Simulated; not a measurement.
# Sn2Ca3Ti2P4, PBE: a self-consistent calculation at fixed positions

Program: an electronic-structure code (development build), plane waves with its own PAW datasets. The cell is a known structure type with other elements put in, then strained and with its atoms displaced. It was generated, and needn't be a real material.

## Input

Lengths are in Å, energies in eV and positions fractional. Keys for the starting density, mixing and convergence are left out.

```yaml
crystal:
  lattice:
    - [4.289748, -0.063084, -0.040144]
    - [-2.199506, 3.720556, -0.020411]
    - [-0.145329, -0.169231, 15.646749]
  atoms:
    - { symbol: Sn, position: [0.353559, 0.670472, 0.149897] }
    - { symbol: Sn, position: [0.665127, 0.300703, 0.854434] }
    - { symbol: Ca, position: [0.980884, 0.004175, 0.994813] }
    - { symbol: Ti, position: [0.295232, 0.671539, 0.559091] }
    - { symbol: Ti, position: [0.654393, 0.287339, 0.433759] }
    - { symbol: P, position: [0.325238, 0.660339, 0.868512] }
    - { symbol: P, position: [0.703954, 0.349897, 0.133009] }
    - { symbol: Ca, position: [0.992501, 0.016135, 0.277844] }
    - { symbol: Ca, position: [0.982574, 0.018687, 0.721032] }
    - { symbol: P, position: [0.352213, 0.678632, 0.382253] }
    - { symbol: P, position: [0.683791, 0.35204, 0.609201] }
kpoints:
  mp_grid: { grid: [5, 5, 2], shift: [0.5, 0.5, 0.0] }
magnetization:
  spin_polarized: false
scf:
  occupations: { method: cold, width: 0.2484 }
  lower_state_search: "off"
hamiltonian:
  pseudopotentials: { kind: paw }
  xc: pbe
basis:
  ecutwfc: 420
```

## Result

- Free energy: -25525.9224 eV per cell, -2320.5384 eV per atom (its zero depends on the PAW datasets)
- Energy extrapolated to zero smearing: -25525.9212 eV per cell
- Valence electrons: 102
- k-points at the start of the run: 26
- Spin: not polarised

Electrons near each atom are the smooth valence density's integral over a sphere (radii in Å: Sn 1.40, Ca 1.40, Ti 1.40, P 1.39). The spheres may overlap, only waves up to 11 Å⁻¹ are summed, and the values aren't ionic charges.

| Atom | Electrons |
|---|---|
| Sn 1 | 12.55 |
| Sn 2 | 12.59 |
| Ca 3 | 8.44 |
| Ti 4 | 10.76 |
| Ti 5 | 10.77 |
| P 6 | 4.70 |
| P 7 | 4.65 |
| Ca 8 | 8.51 |
| Ca 9 | 8.46 |
| P 10 | 4.61 |
| P 11 | 4.60 |

Long-wave Fourier components of the smooth valence density, as its integral over the cell times exp(-iG·r), in electrons:

| h k l | d, Å | Re | Im |
|---|---|---|---|
| 0 0 1 | 15.642 | 0.14 | -0.64 |
| 0 0 2 | 7.821 | 0.98 | 1.44 |
| 0 0 3 | 5.214 | -14.8 | 1.63 |
| 0 0 4 | 3.910 | -10.4 | 1.45 |
| 1 -1 0 | 3.756 | -8.13 | 4.89 |
| 0 1 0 | 3.687 | 0.37 | -2.72 |
| 1 0 0 | 3.660 | -2.82 | 1.83 |
| 1 -1 -1 | 3.656 | 1.26 | 3.08 |
| 1 -1 1 | 3.647 | 16.2 | 0.21 |
| 0 1 -1 | 3.607 | -2.72 | -0.71 |
| 1 0 -1 | 3.585 | 11.5 | -0.01 |
| 0 1 1 | 3.571 | 12.8 | 0.72 |
| 1 0 1 | 3.542 | -1.85 | 4.16 |
| 1 -1 -2 | 3.393 | -25.4 | -0.40 |

This state isn't known to be the ground state.
